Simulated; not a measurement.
# F6TlCs3, RPBE: a self-consistent calculation at fixed positions

Program: an electronic-structure code (development build), plane waves with its own PAW datasets. The cell is a slab in vacuum. It was generated, and needn't be a real material.

## Input

Lengths are in Å, energies in eV and positions fractional. Keys for the starting density, mixing and convergence are left out.

```yaml
crystal:
  lattice:
    - [6.927627, 0.0, 0.0]
    - [-0.137992, 9.583531, 0.0]
    - [0.0, 0.0, 19.92020756]
  atoms:
    - { symbol: F, position: [0.241917, 0.788207, 0.49573421] }
    - { symbol: F, position: [0.269879, 0.054918, 0.50711069] }
    - { symbol: F, position: [0.461844, 0.587554, 0.56927705] }
    - { symbol: F, position: [0.465001, 0.289414, 0.57329762] }
    - { symbol: Tl, position: [0.119333, 0.939138, 0.42670238] }
    - { symbol: F, position: [0.8712, 0.919437, 0.51783299] }
    - { symbol: F, position: [0.822472, 0.472687, 0.53943977] }
    - { symbol: Cs, position: [0.069856, 0.413247, 0.43481492] }
    - { symbol: Cs, position: [0.575207, 0.671059, 0.44222282] }
    - { symbol: Cs, position: [0.602684, 0.215029, 0.44498857] }
kpoints:
  mp_grid: { grid: [3, 2, 1], shift: [0.5, 0.5, 0.0] }
magnetization:
  spin_polarized: false
scf:
  occupations: { method: fermi_dirac, width: 0.0968 }
  lower_state_search: "off"
hamiltonian:
  pseudopotentials: { kind: paw }
  xc: rpbe
efield:
  axis: 3
  dipole_correction: true
basis:
  ecutwfc: 420
```

## Result

- Free energy: -33359.6482 eV per cell, -3335.9648 eV per atom (its zero depends on the PAW datasets)
- Energy extrapolated to zero smearing: -33359.4007 eV per cell
- Valence electrons: 82
- k-points at the start of the run: 3
- Spin: not polarised

Electrons near each atom are the smooth valence density's integral over a sphere (radii in Å: F 0.96, Tl 1.40, Cs 1.40). The spheres may overlap, only waves up to 11 Å⁻¹ are summed, and the values aren't ionic charges.

| Atom | Electrons |
|---|---|
| F 1 | 6.62 |
| F 2 | 6.60 |
| F 3 | 6.42 |
| F 4 | 6.43 |
| Tl 5 | 11.24 |
| F 6 | 6.53 |
| F 7 | 6.53 |
| Cs 8 | 6.68 |
| Cs 9 | 6.68 |
| Cs 10 | 6.68 |

Long-wave Fourier components of the smooth valence density, as its integral over the cell times exp(-iG·r), in electrons:

| h k l | d, Å | Re | Im |
|---|---|---|---|
| 0 0 1 | 19.920 | -76.0 | -5.84 |
| 0 0 2 | 9.960 | 60.0 | 9.14 |
| 0 1 0 | 9.584 | 2.53 | 3.37 |
| 0 1 1 | 8.636 | -0.92 | -9.38 |
| 0 1 -1 | 8.636 | -4.90 | 2.14 |
| 1 0 0 | 6.927 | -3.14 | -8.90 |
| 0 1 2 | 6.906 | 0.63 | 14.3 |
| 0 1 -2 | 6.906 | 7.46 | -5.74 |
| 0 0 3 | 6.640 | -38.7 | -8.74 |
| 1 0 1 | 6.543 | -0.07 | 1.52 |
| 1 0 -1 | 6.543 | 5.26 | 14.8 |
| 1 0 2 | 5.687 | 3.71 | 5.00 |
| 1 0 -2 | 5.687 | -5.77 | -17.4 |
| 1 -1 0 | 5.653 | 6.70 | -18.1 |

This state isn't known to be the ground state.
